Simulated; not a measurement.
# TlClO4, PBE: a self-consistent calculation at fixed positions

Program: an electronic-structure code (development build), plane waves with its own PAW datasets. The cell matches entry 1010570 of the Crystallography Open Database, at 1.011 times its volume per atom.

## Input

Lengths are in Å, energies in eV and positions fractional. Keys for the starting density, mixing and convergence are left out.

```yaml
crystal:
  lattice:
    - [0.0, 3.818841, 3.818841]
    - [3.818841, 0.0, 3.818841]
    - [3.818841, 3.818841, 0.0]
  atoms:
    - { symbol: Tl, position: [0.5, 0.5, 0.5] }
    - { symbol: Cl, position: [0.0, 0.0, 0.0] }
    - { symbol: O, position: [0.127, 0.127, 0.127] }
    - { symbol: O, position: [0.619, 0.127, 0.127] }
    - { symbol: O, position: [0.127, 0.127, 0.619] }
    - { symbol: O, position: [0.127, 0.619, 0.127] }
kpoints:
  mp_grid: { grid: [4, 4, 4], shift: [0.0, 0.0, 0.0] }
magnetization:
  spin_polarized: false
scf:
  occupations: { method: fermi_dirac, width: 0.012 }
  lower_state_search: "off"
hamiltonian:
  pseudopotentials: { kind: paw }
  xc: pbe
basis:
  ecutwfc: 420
```

## Result

- Free energy: -14782.3457 eV per cell, -2463.7243 eV per atom (its zero depends on the PAW datasets)
- Energy extrapolated to zero smearing: -14782.3457 eV per cell
- Valence electrons: 44
- k-points at the start of the run: 8
- Spin: not polarised

Electrons near each atom are the smooth valence density's integral over a sphere (radii in Å: Tl 1.40, Cl 1.28, O 0.95). The spheres may overlap, only waves up to 11 Å⁻¹ are summed, and the values aren't ionic charges.

| Atom | Electrons |
|---|---|
| Tl 1 | 11.07 |
| Cl 2 | 7.54 |
| O 3 | 5.52 |
| O 4 | 5.52 |
| O 5 | 5.52 |
| O 6 | 5.52 |

Long-wave Fourier components of the smooth valence density, as its integral over the cell times exp(-iG·r), in electrons:

| h k l | d, Å | Re | Im |
|---|---|---|---|
| 0 1 0 | 4.410 | 2.35 | -7.65 |
| 1 0 0 | 4.410 | 2.35 | -7.65 |
| 1 1 1 | 4.410 | 2.35 | 7.65 |
| 0 0 1 | 4.410 | 2.35 | -7.65 |
| 0 1 1 | 3.819 | 12.2 | 0.00 |
| 1 0 1 | 3.819 | 12.2 | 0.00 |
| 1 1 0 | 3.819 | 12.2 | 0.00 |
| 0 1 -1 | 2.700 | 8.53 | 0.00 |
| 1 0 -1 | 2.700 | 8.53 | 0.00 |
| 1 1 2 | 2.700 | 8.53 | 0.00 |
| 1 2 1 | 2.700 | 8.53 | 0.00 |
| 1 -1 0 | 2.700 | 8.53 | 0.00 |
| 2 1 1 | 2.700 | 8.53 | 0.00 |
| 0 1 2 | 2.303 | -8.10 | -5.00 |

This state isn't known to be the ground state.
